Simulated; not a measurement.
# Tl2Br6Cs2, PBE: a self-consistent calculation at fixed positions

Program: an electronic-structure code (development build), plane waves with its own PAW datasets. The cell is a known structure type with other elements put in, then strained and with its atoms displaced. It was generated, and needn't be a real material.

## Input

Lengths are in Å, energies in eV and positions fractional. Keys for the starting density, mixing and convergence are left out.

```yaml
crystal:
  lattice:
    - [3.800673, 6.657584, 0.065577]
    - [-3.834766, 6.677267, 0.039538]
    - [0.022283, 0.051933, 6.510578]
  atoms:
    - { symbol: Tl, position: [0.006653, 0.018431, 0.939253] }
    - { symbol: Tl, position: [0.99562, 0.037421, 0.500533] }
    - { symbol: Br, position: [0.139418, 0.16953, 0.299182] }
    - { symbol: Br, position: [0.82648, 0.304001, 0.771236] }
    - { symbol: Br, position: [0.753997, 0.116011, 0.249954] }
    - { symbol: Br, position: [0.844363, 0.850071, 0.765471] }
    - { symbol: Br, position: [0.156482, 0.679182, 0.23573] }
    - { symbol: Br, position: [0.291377, 0.841358, 0.786716] }
    - { symbol: Cs, position: [0.34671, 0.36768, 0.772358] }
    - { symbol: Cs, position: [0.66649, 0.661089, 0.247804] }
kpoints:
  mp_grid: { grid: [3, 3, 3], shift: [0.5, 0.5, 0.0] }
magnetization:
  spin_polarized: false
scf:
  occupations: { method: fermi_dirac }
  lower_state_search: "off"
hamiltonian:
  pseudopotentials: { kind: paw }
  xc: pbe
basis:
  ecutwfc: 420
```

## Result

- Free energy: -50927.9366 eV per cell, -5092.7937 eV per atom (its zero depends on the PAW datasets)
- Energy extrapolated to zero smearing: -50927.8892 eV per cell
- Valence electrons: 86
- k-points at the start of the run: 14
- Spin: not polarised

Electrons near each atom are the smooth valence density's integral over a sphere (radii in Å: Tl 1.40, Br 1.40, Cs 1.40). The spheres may overlap, only waves up to 11 Å⁻¹ are summed, and the values aren't ionic charges.

| Atom | Electrons |
|---|---|
| Tl 1 | 12.09 |
| Tl 2 | 11.97 |
| Br 3 | 6.39 |
| Br 4 | 6.53 |
| Br 5 | 6.38 |
| Br 6 | 6.23 |
| Br 7 | 6.12 |
| Br 8 | 6.57 |
| Cs 9 | 6.69 |
| Cs 10 | 6.68 |

Long-wave Fourier components of the smooth valence density, as its integral over the cell times exp(-iG·r), in electrons:

| h k l | d, Å | Re | Im |
|---|---|---|---|
| 1 1 0 | 6.667 | 28.0 | -2.46 |
| 0 1 0 | 6.641 | 22.9 | -2.56 |
| 1 0 0 | 6.611 | 26.5 | 0.93 |
| 0 0 1 | 6.510 | 1.65 | 3.95 |
| 1 1 1 | 4.695 | -2.67 | 7.74 |
| 1 0 1 | 4.671 | 0.91 | 0.71 |
| 0 1 1 | 4.653 | 1.25 | 6.16 |
| 0 1 -1 | 4.644 | -4.06 | 0.15 |
| 1 1 -1 | 4.621 | 4.46 | -3.37 |
| 1 0 -1 | 4.607 | -4.31 | -1.65 |
| 1 2 0 | 3.850 | 16.5 | -7.53 |
| 2 1 0 | 3.832 | 18.9 | -2.78 |
| 1 -1 0 | 3.818 | 18.9 | 6.01 |
| 2 2 0 | 3.333 | 1.38 | -4.32 |

This state isn't known to be the ground state.
